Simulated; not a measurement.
# Pd2Si2Th, a composed functional: a self-consistent calculation at fixed positions

Program: an electronic-structure code (development build), plane waves with its own PAW datasets. The cell matches entry 1539346 of the Crystallography Open Database, at 1.013 times its volume per atom.

## Input

Lengths are in Å, energies in eV and positions fractional. Keys for the starting density, mixing and convergence are left out.

```yaml
crystal:
  lattice:
    - [0.0, 4.205082, 0.0]
    - [4.205082, 0.0, 0.0]
    - [2.102541, 2.102541, -4.98142]
  atoms:
    - { symbol: Pd, position: [0.75, 0.25, 0.5] }
    - { symbol: Pd, position: [0.25, 0.75, 0.5] }
    - { symbol: Si, position: [0.375, 0.375, 0.25] }
    - { symbol: Si, position: [0.625, 0.625, 0.75] }
    - { symbol: Th, position: [0.0, 0.0, 0.0] }
kpoints:
  mp_grid: { grid: [3, 3, 3], shift: [0, 0, 0] }
magnetization:
  spin_polarized: false
scf:
  occupations: { method: fermi_dirac }
hamiltonian:
  pseudopotentials: { kind: paw }
  xc:
    exchange: pbe
    correlation: pbe
    exx: [{ coeff: 0.392, omega: 1.104 }, { coeff: 0.129 }]
basis:
  ecutwfc: 420
```

## Result

The hybrid ran on the mesh above. Its free energy and density were then corrected to a 5×5×4 mesh, by adding the change that a PBE run showed between the two meshes.

- Free energy: -28465.4831 eV per cell, -5693.0966 eV per atom (its zero depends on the PAW datasets)
- Valence electrons: 56
- k-points at the start of the run: 6
- Spin: not polarised

Electrons near each atom are the smooth valence density's integral over a sphere (radii in Å: Pd 1.40, Si 1.40, Th 1.40). The spheres may overlap, only waves up to 11 Å⁻¹ are summed, and the values aren't ionic charges.

| Atom | Electrons |
|---|---|
| Pd 1 | 17.67 |
| Pd 2 | 17.67 |
| Si 3 | 3.68 |
| Si 4 | 3.68 |
| Th 5 | 8.44 |

Long-wave Fourier components of the smooth valence density, as its integral over the cell times exp(-iG·r), in electrons:

| h k l | d, Å | Re | Im |
|---|---|---|---|
| 0 0 1 | 4.981 | -22.8 | 0.00 |
| 0 1 0 | 3.874 | 3.10 | 0.00 |
| 0 1 1 | 3.874 | 3.09 | 0.00 |
| 1 0 0 | 3.874 | 3.10 | 0.00 |
| 1 0 1 | 3.874 | 3.09 | 0.00 |
| 1 1 1 | 2.973 | -17.5 | 0.00 |
| 1 -1 0 | 2.973 | -17.6 | 0.00 |
| 0 1 2 | 2.606 | 3.52 | 0.00 |
| 0 1 -1 | 2.606 | 3.52 | 0.00 |
| 1 0 2 | 2.606 | 3.52 | 0.00 |
| 1 0 -1 | 2.606 | 3.52 | 0.00 |
| 1 1 0 | 2.553 | 22.6 | 0.00 |
| 1 1 2 | 2.553 | 22.6 | 0.00 |
| 1 -1 1 | 2.553 | 22.6 | 0.00 |

This state isn't known to be the ground state.
